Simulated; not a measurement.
# Si2Co2Te, a composed functional: a self-consistent calculation at fixed positions

Program: an electronic-structure code (development build), plane waves with its own PAW datasets. The cell is a crystal's, with a point defect. It was generated, and needn't be a real material.

## Input

Lengths are in Å, energies in eV and positions fractional. Keys for the starting density, mixing and convergence are left out.

```yaml
crystal:
  lattice:
    - [-0.021825, 4.004019, -0.037245]
    - [3.929466, -0.021825, 0.014161]
    - [1.936072, 2.037778, -5.001683]
  atoms:
    - { symbol: Si, position: [0.320927, 0.361129, 0.244621] }
    - { symbol: Si, position: [0.585789, 0.634844, 0.725581] }
    - { symbol: Co, position: [0.758934, 0.309253, 0.462548] }
    - { symbol: Co, position: [0.242757, 0.758614, 0.49482] }
    - { symbol: Te, position: [0.978424, 0.975762, 0.023473] }
kpoints:
  mp_grid: { grid: [3, 3, 3], shift: [0, 0, 0] }
magnetization:
  spin_polarized: false
scf:
  occupations: { method: fermi_dirac, width: 0.0151 }
hamiltonian:
  pseudopotentials: { kind: paw }
  xc:
    exchange: pbe
    correlation: pbe
    exx: { coeff: 0.236, omega: 0.337 }
basis:
  ecutwfc: 420
```

## Result

The hybrid ran on the mesh above. Its free energy and density were then corrected to a 5×5×4 mesh, by adding the change that a PBE run showed between the two meshes.

- Free energy: -18503.1966 eV per cell, -3700.6393 eV per atom (its zero depends on the PAW datasets)
- Valence electrons: 58
- k-points at the start of the run: 14
- Spin: not polarised

Electrons near each atom are the smooth valence density's integral over a sphere (radii in Å: Si 1.40, Co 1.39, Te 1.40). The spheres may overlap, only waves up to 11 Å⁻¹ are summed, and the values aren't ionic charges.

| Atom | Electrons |
|---|---|
| Si 1 | 3.73 |
| Si 2 | 3.60 |
| Co 3 | 17.04 |
| Co 4 | 16.96 |
| Te 5 | 13.94 |

Long-wave Fourier components of the smooth valence density, as its integral over the cell times exp(-iG·r), in electrons:

| h k l | d, Å | Re | Im |
|---|---|---|---|
| 0 0 1 | 4.989 | -17.5 | -5.90 |
| 1 0 1 | 3.740 | 10.1 | -0.86 |
| 1 0 0 | 3.692 | 10.0 | 0.81 |
| 0 1 0 | 3.665 | 4.21 | 2.53 |
| 0 1 1 | 3.647 | 10.1 | -0.32 |
| 1 -1 0 | 2.820 | -13.4 | -4.67 |
| 1 1 1 | 2.789 | -14.0 | 4.03 |
| 1 0 2 | 2.582 | 5.36 | -1.73 |
| 0 1 -1 | 2.548 | 14.1 | 0.27 |
| 1 0 -1 | 2.535 | 4.99 | 2.92 |
| 0 1 2 | 2.530 | 9.64 | -0.89 |
| 0 0 2 | 2.495 | 28.1 | 3.42 |
| 1 -1 1 | 2.474 | 28.4 | 6.11 |
| 1 1 2 | 2.443 | 30.0 | 0.97 |

This state isn't known to be the ground state.
